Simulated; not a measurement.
# Ga10Ti10Co20, a composed functional +U: a self-consistent calculation at fixed positions

Program: an electronic-structure code (development build), plane waves with its own PAW datasets. The cell is a slab in vacuum. It was generated, and needn't be a real material.

## Input

Lengths are in Å, energies in eV and positions fractional. Keys for the starting density, mixing and convergence are left out.

```yaml
crystal:
  lattice:
    - [4.154164, 0.0, 0.0]
    - [2.060238, 3.601489, 0.0]
    - [0.0, 0.0, 46.472093]
  atoms:
    - { symbol: Ga, position: [0.307125, 0.273979, 0.060749] }
    - { symbol: Ga, position: [0.630912, 0.62097, 0.139078] }
    - { symbol: Ga, position: [0.969309, 0.97702, 0.211033] }
    - { symbol: Ga, position: [0.336628, 0.261403, 0.280559] }
    - { symbol: Ga, position: [0.573192, 0.723587, 0.359476] }
    - { symbol: Ga, position: [0.900595, 0.010024, 0.433203] }
    - { symbol: Ga, position: [0.294794, 0.297533, 0.502458] }
    - { symbol: Ga, position: [0.600807, 0.697607, 0.570221] }
    - { symbol: Ga, position: [0.884456, 0.006645, 0.651699] }
    - { symbol: Ga, position: [0.263299, 0.340372, 0.719536] }
    - { symbol: Ti, position: [0.592604, 0.629793, 0.025671] }
    - { symbol: Ti, position: [0.972951, 0.931406, 0.101007] }
    - { symbol: Ti, position: [0.349889, 0.269773, 0.172848] }
    - { symbol: Ti, position: [0.616916, 0.629842, 0.24894] }
    - { symbol: Ti, position: [0.978369, 0.910815, 0.323804] }
    - { symbol: Ti, position: [0.218637, 0.314741, 0.39483] }
    - { symbol: Ti, position: [0.609691, 0.656067, 0.462449] }
    - { symbol: Ti, position: [0.885743, 0.028966, 0.537429] }
    - { symbol: Ti, position: [0.256648, 0.315843, 0.609723] }
    - { symbol: Ti, position: [0.592473, 0.65526, 0.684446] }
    - { symbol: Co, position: [0.271666, 0.282394, 0.007768] }
    - { symbol: Co, position: [0.614688, 0.626855, 0.083844] }
    - { symbol: Co, position: [0.953586, 0.965763, 0.157307] }
    - { symbol: Co, position: [0.25245, 0.311978, 0.22919] }
    - { symbol: Co, position: [0.639099, 0.660341, 0.295254] }
    - { symbol: Co, position: [0.92734, 0.023541, 0.373364] }
    - { symbol: Co, position: [0.249069, 0.32501, 0.443346] }
    - { symbol: Co, position: [0.554809, 0.679596, 0.523694] }
    - { symbol: Co, position: [0.925331, 0.994284, 0.594875] }
    - { symbol: Co, position: [0.263041, 0.3166, 0.668409] }
    - { symbol: Co, position: [0.843257, 0.079193, 0.046055] }
    - { symbol: Co, position: [0.281231, 0.314094, 0.121557] }
    - { symbol: Co, position: [0.61701, 0.650188, 0.193226] }
    - { symbol: Co, position: [0.990499, 0.937246, 0.264657] }
    - { symbol: Co, position: [0.282329, 0.343268, 0.337938] }
    - { symbol: Co, position: [0.637753, 0.647773, 0.41286] }
    - { symbol: Co, position: [0.969018, 0.988517, 0.482021] }
    - { symbol: Co, position: [0.277507, 0.297492, 0.557417] }
    - { symbol: Co, position: [0.629229, 0.693094, 0.624865] }
    - { symbol: Co, position: [0.895161, 0.007691, 0.706094] }
kpoints:
  mp_grid: { grid: [5, 5, 1], shift: [0.0, 0.5, 0.0] }
magnetization:
  spin_polarized: false
scf:
  occupations: { method: gaussian, width: 0.0161 }
  lower_state_search: "off"
hamiltonian:
  pseudopotentials: { kind: paw }
  xc: { exchange: { rpw86: 0.12, pbe: 0.88 }, correlation: pbe }
  hubbard:
    projectors: all-electron-ortho-atomic
    sites:
      - { species: Co, l: d, u_eff: 2.99 }
      - { species: Ti, l: d, u_eff: 2.61 }
basis:
  ecutwfc: 420
```

## Result

- Free energy: -165411.0713 eV per cell, -4135.2768 eV per atom (its zero depends on the PAW datasets)
- Energy extrapolated to zero smearing: -165411.0691 eV per cell
- Valence electrons: 590
- k-points at the start of the run: 13
- Spin: not polarised

Electrons near each atom are the smooth valence density's integral over a sphere (radii in Å: Ga 1.40, Ti 1.40, Co 1.39). The spheres may overlap, only waves up to 11 Å⁻¹ are summed, and the values aren't ionic charges.

| Atom | Electrons |
|---|---|
| Ga 1 | 12.66 |
| Ga 2 | 12.55 |
| Ga 3 | 12.51 |
| Ga 4 | 12.57 |
| Ga 5 | 12.52 |
| Ga 6 | 12.67 |
| Ga 7 | 12.41 |
| Ga 8 | 12.73 |
| Ga 9 | 12.41 |
| Ga 10 | 12.13 |
| Ti 11 | 11.01 |
| Ti 12 | 11.09 |
| Ti 13 | 11.22 |
| Ti 14 | 11.44 |
| Ti 15 | 11.21 |
| Ti 16 | 11.29 |
| Ti 17 | 11.22 |
| Ti 18 | 11.22 |
| Ti 19 | 11.20 |
| Ti 20 | 11.03 |
| Co 21 | 16.54 |
| Co 22 | 16.95 |
| Co 23 | 17.06 |
| Co 24 | 17.01 |
| Co 25 | 17.12 |
| Co 26 | 17.07 |
| Co 27 | 17.20 |
| Co 28 | 17.16 |
| Co 29 | 16.95 |
| Co 30 | 17.06 |
| Co 31 | 17.19 |
| Co 32 | 16.97 |
| Co 33 | 16.99 |
| Co 34 | 17.09 |
| Co 35 | 17.05 |
| Co 36 | 17.22 |
| Co 37 | 17.02 |
| Co 38 | 17.19 |
| Co 39 | 16.96 |
| Co 40 | 16.86 |

Eigenvalues of the Hubbard occupation matrices (for one spin):

- Ti 11 3d: 0.17 0.19 0.25 0.32 0.40
- Ti 12 3d: 0.16 0.17 0.33 0.35 0.37
- Ti 13 3d: 0.18 0.18 0.35 0.35 0.35
- Ti 14 3d: 0.18 0.19 0.33 0.34 0.39
- Ti 15 3d: 0.18 0.20 0.32 0.34 0.36
- Ti 16 3d: 0.18 0.20 0.33 0.34 0.37
- Ti 17 3d: 0.17 0.18 0.34 0.35 0.37
- Ti 18 3d: 0.17 0.18 0.33 0.35 0.38
- Ti 19 3d: 0.17 0.18 0.33 0.36 0.37
- Ti 20 3d: 0.18 0.18 0.24 0.39 0.40
- Co 21 3d: 0.74 0.79 0.85 0.85 0.86
- Co 22 3d: 0.70 0.75 0.85 0.86 0.88
- Co 23 3d: 0.70 0.72 0.86 0.87 0.88
- Co 24 3d: 0.69 0.72 0.88 0.88 0.88
- Co 25 3d: 0.72 0.75 0.84 0.86 0.87
- Co 26 3d: 0.73 0.73 0.85 0.86 0.87
- Co 27 3d: 0.73 0.74 0.85 0.86 0.87
- Co 28 3d: 0.72 0.75 0.86 0.86 0.87
- Co 29 3d: 0.67 0.70 0.88 0.88 0.89
- Co 30 3d: 0.72 0.74 0.86 0.86 0.88
- Co 31 3d: 0.74 0.80 0.82 0.85 0.86
- Co 32 3d: 0.70 0.72 0.86 0.87 0.88
- Co 33 3d: 0.69 0.71 0.87 0.88 0.89
- Co 34 3d: 0.67 0.73 0.87 0.88 0.89
- Co 35 3d: 0.71 0.76 0.84 0.86 0.88
- Co 36 3d: 0.73 0.75 0.85 0.85 0.86
- Co 37 3d: 0.73 0.76 0.85 0.85 0.86
- Co 38 3d: 0.70 0.74 0.86 0.87 0.88
- Co 39 3d: 0.70 0.72 0.87 0.87 0.88
- Co 40 3d: 0.75 0.76 0.84 0.85 0.86

Long-wave Fourier components of the smooth valence density, as its integral over the cell times exp(-iG·r), in electrons:

| h k l | d, Å | Re | Im |
|---|---|---|---|
| 0 0 1 | 46.472 | -127 | -146 |
| 0 0 2 | 23.236 | 16.5 | -124 |
| 0 0 3 | 15.491 | 36.5 | -24.2 |
| 0 0 4 | 11.618 | -9.13 | 0.94 |
| 0 0 5 | 9.294 | -12.2 | -39.2 |
| 0 0 6 | 7.745 | 5.70 | -38.0 |
| 0 0 7 | 6.639 | 27.8 | 1.60 |
| 0 0 8 | 5.809 | -14.1 | -10.5 |
| 0 0 9 | 5.164 | -4.07 | -33.8 |
| 0 0 10 | 4.647 | 0.56 | -12.9 |
| 0 0 11 | 4.225 | 14.6 | 16.1 |
| 0 0 12 | 3.873 | -14.6 | -27.1 |
| 1 0 0 | 3.606 | -6.12 | -2.17 |
| 0 1 0 | 3.602 | 14.0 | -21.3 |

This state isn't known to be the ground state.
